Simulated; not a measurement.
# YO6Sr2Re, BLYP: a self-consistent calculation at fixed positions

Program: an electronic-structure code (development build), plane waves with its own PAW datasets. The cell is a known structure type with other elements put in, then strained and with its atoms displaced. It was generated, and needn't be a real material.

## Input

Lengths are in Å, energies in eV and positions fractional. Keys for the starting density, mixing and convergence are left out.

```yaml
crystal:
  lattice:
    - [0.027001, 4.065087, 4.090468]
    - [4.156641, -0.030038, 4.147507]
    - [4.127116, 4.092601, -0.000513]
  atoms:
    - { symbol: "Y", position: [0.509435, 0.50536, 0.485762] }
    - { symbol: O, position: [0.746514, 0.248488, 0.259297] }
    - { symbol: O, position: [0.251815, 0.751545, 0.249659] }
    - { symbol: O, position: [0.250993, 0.745221, 0.759302] }
    - { symbol: O, position: [0.753638, 0.247811, 0.742475] }
    - { symbol: O, position: [0.245278, 0.253937, 0.748654] }
    - { symbol: O, position: [0.757716, 0.751675, 0.247554] }
    - { symbol: Sr, position: [0.247223, 0.254487, 0.245131] }
    - { symbol: Sr, position: [0.752411, 0.760048, 0.747802] }
    - { symbol: Re, position: [0.996443, 0.003377, 0.996669] }
kpoints:
  mp_grid: { grid: [4, 4, 4], shift: [0.5, 0.0, 0.0] }
magnetization:
  spin_polarized: false
scf:
  occupations: { method: gaussian, width: 0.0613 }
  lower_state_search: "off"
hamiltonian:
  pseudopotentials: { kind: paw }
  xc: blyp
basis:
  ecutwfc: 420
```

## Result

- Free energy: -25293.6966 eV per cell, -2529.3697 eV per atom (its zero depends on the PAW datasets)
- Energy extrapolated to zero smearing: -25293.6874 eV per cell
- Valence electrons: 82
- k-points at the start of the run: 32
- Spin: not polarised

Electrons near each atom are the smooth valence density's integral over a sphere (radii in Å: Y 1.40, O 0.95, Sr 1.40, Re 1.40). The spheres may overlap, only waves up to 11 Å⁻¹ are summed, and the values aren't ionic charges.

| Atom | Electrons |
|---|---|
| Y 1 | 9.93 |
| O 2 | 5.74 |
| O 3 | 5.73 |
| O 4 | 5.71 |
| O 5 | 5.73 |
| O 6 | 5.70 |
| O 7 | 5.75 |
| Sr 8 | 7.97 |
| Sr 9 | 7.97 |
| Re 10 | 13.78 |

Long-wave Fourier components of the smooth valence density, as its integral over the cell times exp(-iG·r), in electrons:

| h k l | d, Å | Re | Im |
|---|---|---|---|
| 0 1 0 | 4.795 | 3.60 | 0.01 |
| 0 0 1 | 4.750 | 3.34 | -0.46 |
| 1 1 1 | 4.748 | 2.86 | 0.25 |
| 1 0 0 | 4.707 | 3.96 | 0.68 |
| 0 1 1 | 4.128 | 15.6 | 1.32 |
| 1 1 0 | 4.119 | 15.6 | 0.33 |
| 1 0 1 | 4.094 | 15.6 | -0.22 |
| 1 2 1 | 2.936 | 13.1 | -0.31 |
| 0 1 -1 | 2.924 | 13.0 | -0.42 |
| 1 -1 0 | 2.907 | 12.9 | 0.99 |
| 1 1 2 | 2.906 | 13.0 | 1.25 |
| 1 0 -1 | 2.896 | 12.8 | -1.72 |
| 2 1 1 | 2.883 | 12.8 | -0.09 |
| 1 2 0 | 2.502 | 1.81 | 0.44 |

This state isn't known to be the ground state.
